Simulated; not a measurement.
# Nb2S2C, PBE: a self-consistent calculation at fixed positions

Program: an electronic-structure code (development build), plane waves with its own PAW datasets. The cell is strained, with displaced atoms. It was generated, and needn't be a real material.

## Input

Lengths are in Å, energies in eV and positions fractional. Keys for the starting density, mixing and convergence are left out.

```yaml
crystal:
  lattice:
    - [1.658435, 2.763368, 0.020732]
    - [-1.675328, 2.773121, 0.071205]
    - [-0.12523, -1.707878, 8.62416]
  atoms:
    - { symbol: Nb, position: [0.376011, 0.37909, 0.120553] }
    - { symbol: Nb, position: [0.620551, 0.605344, 0.877597] }
    - { symbol: S, position: [0.237248, 0.223407, 0.689048] }
    - { symbol: S, position: [0.779066, 0.771758, 0.306048] }
    - { symbol: C, position: [0.019628, 0.991912, 0.999417] }
kpoints:
  mp_grid: { grid: [6, 6, 2], shift: [0.0, 0.0, 0.5] }
magnetization:
  spin_polarized: false
scf:
  occupations: { method: fermi_dirac }
  lower_state_search: "off"
hamiltonian:
  pseudopotentials: { kind: paw }
  xc: pbe
basis:
  ecutwfc: 420
```

## Result

- Free energy: -11163.4099 eV per cell, -2232.6820 eV per atom (its zero depends on the PAW datasets)
- Energy extrapolated to zero smearing: -11163.3955 eV per cell
- Valence electrons: 42
- k-points at the start of the run: 36
- Spin: not polarised

Electrons near each atom are the smooth valence density's integral over a sphere (radii in Å: Nb 1.40, S 1.32, C 1.06). The spheres may overlap, only waves up to 11 Å⁻¹ are summed, and the values aren't ionic charges.

| Atom | Electrons |
|---|---|
| Nb 1 | 11.88 |
| Nb 2 | 11.86 |
| S 3 | 5.40 |
| S 4 | 5.42 |
| C 5 | 4.20 |

Long-wave Fourier components of the smooth valence density, as its integral over the cell times exp(-iG·r), in electrons:

| h k l | d, Å | Re | Im |
|---|---|---|---|
| 0 0 1 | 8.648 | 16.9 | 0.05 |
| 0 0 2 | 4.324 | -1.96 | -0.15 |
| 0 0 3 | 2.883 | -1.89 | 0.08 |
| 0 1 0 | 2.858 | -6.72 | -0.35 |
| 1 0 0 | 2.829 | -6.27 | -0.42 |
| 1 0 -1 | 2.787 | -2.76 | 0.01 |
| 0 1 -1 | 2.770 | -3.44 | 0.05 |
| 1 1 -1 | 2.742 | -5.02 | -0.60 |
| 1 1 0 | 2.724 | -0.93 | 0.07 |
| 0 1 1 | 2.660 | -5.96 | -0.42 |
| 1 0 1 | 2.599 | -5.86 | -0.57 |
| 1 1 -2 | 2.516 | -5.50 | -0.90 |
| 1 0 -2 | 2.506 | 11.0 | -0.42 |
| 1 1 1 | 2.475 | 11.9 | 0.36 |

This state isn't known to be the ground state.
